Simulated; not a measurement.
# InNSc3, PBE: a self-consistent calculation at fixed positions

Program: an electronic-structure code (development build), plane waves with its own PAW datasets. The cell is a slab in vacuum. It was generated, and needn't be a real material.

## Input

Lengths are in Å, energies in eV and positions fractional. Keys for the starting density, mixing and convergence are left out.

```yaml
crystal:
  lattice:
    - [4.400893, 0.0, 0.0]
    - [-0.030602, 4.404017, 0.0]
    - [0.0, 0.0, 11.719198]
  atoms:
    - { symbol: In, position: [0.990822, 0.02087, 0.277735] }
    - { symbol: "N", position: [0.50495, 0.494121, 0.094853] }
    - { symbol: Sc, position: [0.469433, 0.016972, 0.096244] }
    - { symbol: Sc, position: [0.458024, 0.486575, 0.272953] }
    - { symbol: Sc, position: [0.986021, 0.500464, 0.096929] }
kpoints:
  mp_grid: { grid: [4, 4, 1], shift: [0.0, 0.5, 0.0] }
magnetization:
  spin_polarized: false
scf:
  occupations: { method: fermi_dirac }
  lower_state_search: "off"
hamiltonian:
  pseudopotentials: { kind: paw }
  xc: pbe
basis:
  ecutwfc: 420
```

## Result

- Free energy: -12391.4327 eV per cell, -2478.2865 eV per atom (its zero depends on the PAW datasets)
- Energy extrapolated to zero smearing: -12391.3452 eV per cell
- Valence electrons: 51
- k-points at the start of the run: 8
- Spin: not polarised

Electrons near each atom are the smooth valence density's integral over a sphere (radii in Å: In 1.40, N 1.02, Sc 1.40). The spheres may overlap, only waves up to 11 Å⁻¹ are summed, and the values aren't ionic charges.

| Atom | Electrons |
|---|---|
| In 1 | 11.60 |
| N 2 | 4.92 |
| Sc 3 | 9.71 |
| Sc 4 | 9.65 |
| Sc 5 | 9.72 |

Long-wave Fourier components of the smooth valence density, as its integral over the cell times exp(-iG·r), in electrons:

| h k l | d, Å | Re | Im |
|---|---|---|---|
| 0 0 1 | 11.719 | 17.6 | -37.4 |
| 0 0 2 | 5.860 | -11.3 | -15.3 |
| 0 1 0 | 4.404 | -2.48 | -3.02 |
| 1 0 0 | 4.401 | -1.98 | -2.25 |
| 0 1 1 | 4.122 | -6.53 | 0.26 |
| 0 1 -1 | 4.122 | -1.60 | -1.27 |
| 1 0 1 | 4.120 | -5.90 | -0.07 |
| 1 0 -1 | 4.120 | -2.12 | -0.68 |
| 0 0 3 | 3.906 | 2.88 | -3.79 |
| 0 1 2 | 3.521 | -2.85 | 5.98 |
| 0 1 -2 | 3.521 | -2.25 | -3.31 |
| 1 0 2 | 3.519 | -3.14 | 5.70 |
| 1 0 -2 | 3.519 | -2.63 | -3.38 |
| 1 -1 0 | 3.124 | 5.03 | -0.15 |

This state isn't known to be the ground state.
